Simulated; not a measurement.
# Ho2Si4Ru4, r2SCAN: a self-consistent calculation at fixed positions

Program: an electronic-structure code (development build), plane waves with its own PAW datasets. The cell is a slab in vacuum. It was generated, and needn't be a real material.

## Input

Lengths are in Å, energies in eV and positions fractional. Keys for the starting density, mixing and convergence are left out.

```yaml
crystal:
  lattice:
    - [4.200557, 0.0, 0.0]
    - [2.072249, 5.245161, 0.0]
    - [0.0, 0.0, 23.94157429]
  atoms:
    - { symbol: Ho, position: [0.867571, 0.292712, 0.47606774] }
    - { symbol: Ho, position: [0.757053, 0.607259, 0.64496904] }
    - { symbol: Si, position: [0.548518, 0.918671, 0.4128116] }
    - { symbol: Si, position: [0.353867, 0.264231, 0.58324331] }
    - { symbol: Si, position: [0.339961, 0.315954, 0.37869488] }
    - { symbol: Si, position: [0.149416, 0.650702, 0.5392131] }
    - { symbol: Ru, position: [0.150333, 0.707152, 0.43244353] }
    - { symbol: Ru, position: [0.999631, 0.01647, 0.60344574] }
    - { symbol: Ru, position: [0.731421, 0.555409, 0.35503096] }
    - { symbol: Ru, position: [0.561685, 0.855291, 0.52032482] }
kpoints:
  mp_grid: { grid: [5, 4, 1], shift: [0.0, 0.0, 0.0] }
magnetization:
  spin_polarized: false
scf:
  occupations: { method: fermi_dirac }
hamiltonian:
  pseudopotentials: { kind: paw }
  xc: r2scan
efield:
  axis: 3
  dipole_correction: true
basis:
  ecutwfc: 500
```

## Result

- Free energy: -48775.9964 eV per cell, -4877.5996 eV per atom (its zero depends on the PAW datasets)
- Energy extrapolated to zero smearing: -48775.5346 eV per cell
- Valence electrons: 122
- k-points at the start of the run: 11
- Spin: not polarised

Electrons near each atom are the smooth valence density's integral over a sphere (radii in Å: Ho 1.40, Si 1.40, Ru 1.40). The spheres may overlap, only waves up to 11 Å⁻¹ are summed, and the values aren't ionic charges.

| Atom | Electrons |
|---|---|
| Ho 1 | 18.83 |
| Ho 2 | 18.83 |
| Si 3 | 3.86 |
| Si 4 | 3.53 |
| Si 5 | 3.58 |
| Si 6 | 3.85 |
| Ru 7 | 15.26 |
| Ru 8 | 15.10 |
| Ru 9 | 15.05 |
| Ru 10 | 15.22 |

Long-wave Fourier components of the smooth valence density, as its integral over the cell times exp(-iG·r), in electrons:

| h k l | d, Å | Re | Im |
|---|---|---|---|
| 0 0 1 | 23.942 | -99.3 | 4.01 |
| 0 0 2 | 11.971 | 46.9 | -3.84 |
| 0 0 3 | 7.981 | 1.25 | -1.65 |
| 0 0 4 | 5.985 | -19.4 | 9.91 |
| 0 1 0 | 5.245 | -13.3 | 19.0 |
| 0 1 1 | 5.124 | 2.75 | -3.56 |
| 0 1 -1 | 5.124 | 8.57 | -22.5 |
| 0 1 2 | 4.804 | 13.0 | -16.1 |
| 0 1 -2 | 4.804 | 7.44 | 15.1 |
| 0 0 5 | 4.788 | 7.34 | -16.5 |
| 0 1 3 | 4.383 | -19.3 | 28.6 |
| 0 1 -3 | 4.383 | -19.7 | -4.87 |
| 0 0 6 | 3.990 | 14.8 | 17.8 |
| 0 1 4 | 3.945 | 10.7 | -27.4 |

This state isn't known to be the ground state.
